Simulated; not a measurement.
# Ga7N8, r2SCAN: a self-consistent calculation at fixed positions

Program: an electronic-structure code (development build), plane waves with its own PAW datasets. The cell is a crystal's, with a point defect. It was generated, and needn't be a real material.

## Input

Lengths are in Å, energies in eV and positions fractional. Keys for the starting density, mixing and convergence are left out.

```yaml
crystal:
  lattice:
    - [0.0, 4.50453408, 4.50453408]
    - [4.50453408, 0.0, 4.50453408]
    - [4.50453408, 4.50453408, 0.0]
  atoms:
    - { symbol: Ga, position: [0.0, 0.0, 0.5] }
    - { symbol: Ga, position: [0.0, 0.5, 0.0] }
    - { symbol: Ga, position: [0.0, 0.5, 0.5] }
    - { symbol: Ga, position: [0.5, 0.0, 0.0] }
    - { symbol: Ga, position: [0.5, 0.0, 0.5] }
    - { symbol: Ga, position: [0.5, 0.5, 0.0] }
    - { symbol: Ga, position: [0.5, 0.5, 0.5] }
    - { symbol: "N", position: [0.12500256, 0.12500256, 0.12500256], spin: 0.75 }
    - { symbol: "N", position: [0.12500256, 0.12500256, 0.624992319], spin: 0.75 }
    - { symbol: "N", position: [0.12500256, 0.624992319, 0.12500256], spin: 0.75 }
    - { symbol: "N", position: [0.125, 0.625, 0.625] }
    - { symbol: "N", position: [0.624992319, 0.12500256, 0.12500256], spin: 0.75 }
    - { symbol: "N", position: [0.625, 0.125, 0.625] }
    - { symbol: "N", position: [0.625, 0.625, 0.125] }
    - { symbol: "N", position: [0.625, 0.625, 0.625] }
kpoints:
  mp_grid: { grid: [4, 4, 4], shift: [0.0, 0.0, 0.0] }
magnetization:
  spin_polarized: true
scf:
  occupations: { method: gaussian, width: 0.0149 }
hamiltonian:
  pseudopotentials: { kind: paw }
  xc: r2scan
basis:
  ecutwfc: 500
```

## Result

- Free energy: -29613.2362 eV per cell, -1974.2157 eV per atom (its zero depends on the PAW datasets)
- Energy extrapolated to zero smearing: -29613.2362 eV per cell
- Valence electrons: 131
- k-points at the start of the run: 8
- Spin: collinear
- Total spin moment of the cell: about 3.0 μB

Electrons near each atom are the smooth valence density's integral over a sphere (radii in Å: Ga 1.40, N 1.02). The spheres may overlap, only waves up to 11 Å⁻¹ are summed, and the values aren't ionic charges. The spin moments are the program's own, from other spheres that don't overlap.

| Atom | Electrons | Spin moment, μB |
|---|---|---|
| Ga 1 | 12.94 | 0.00 |
| Ga 2 | 12.94 | 0.00 |
| Ga 3 | 12.94 | 0.00 |
| Ga 4 | 12.94 | 0.00 |
| Ga 5 | 12.94 | 0.00 |
| Ga 6 | 12.94 | 0.00 |
| Ga 7 | 12.93 | 0.00 |
| N 8 | 4.77 | 0.60 |
| N 9 | 4.77 | 0.60 |
| N 10 | 4.77 | 0.60 |
| N 11 | 5.03 | 0.00 |
| N 12 | 4.77 | 0.60 |
| N 13 | 5.03 | 0.00 |
| N 14 | 5.03 | 0.00 |
| N 15 | 5.03 | 0.00 |

Long-wave Fourier components of the smooth valence density, as its integral over the cell times exp(-iG·r), in electrons:

| h k l | d, Å | Re | Im |
|---|---|---|---|
| 0 0 1 | 5.201 | -11.2 | 0.10 |
| 0 1 0 | 5.201 | -11.2 | 0.10 |
| 1 0 0 | 5.201 | -11.2 | 0.10 |
| 1 1 1 | 5.201 | -11.2 | -0.10 |
| 0 1 1 | 4.505 | -10.7 | 0.00 |
| 1 0 1 | 4.505 | -10.7 | 0.00 |
| 1 1 0 | 4.505 | -10.7 | 0.00 |
| 0 1 -1 | 3.185 | -9.35 | 0.00 |
| 1 0 -1 | 3.185 | -9.35 | 0.00 |
| 1 1 2 | 3.185 | -9.35 | 0.00 |
| 1 2 1 | 3.185 | -9.35 | 0.00 |
| 1 -1 0 | 3.185 | -9.35 | 0.00 |
| 2 1 1 | 3.185 | -9.35 | 0.00 |
| 0 1 2 | 2.716 | -8.47 | 0.11 |

This state isn't known to be the ground state.
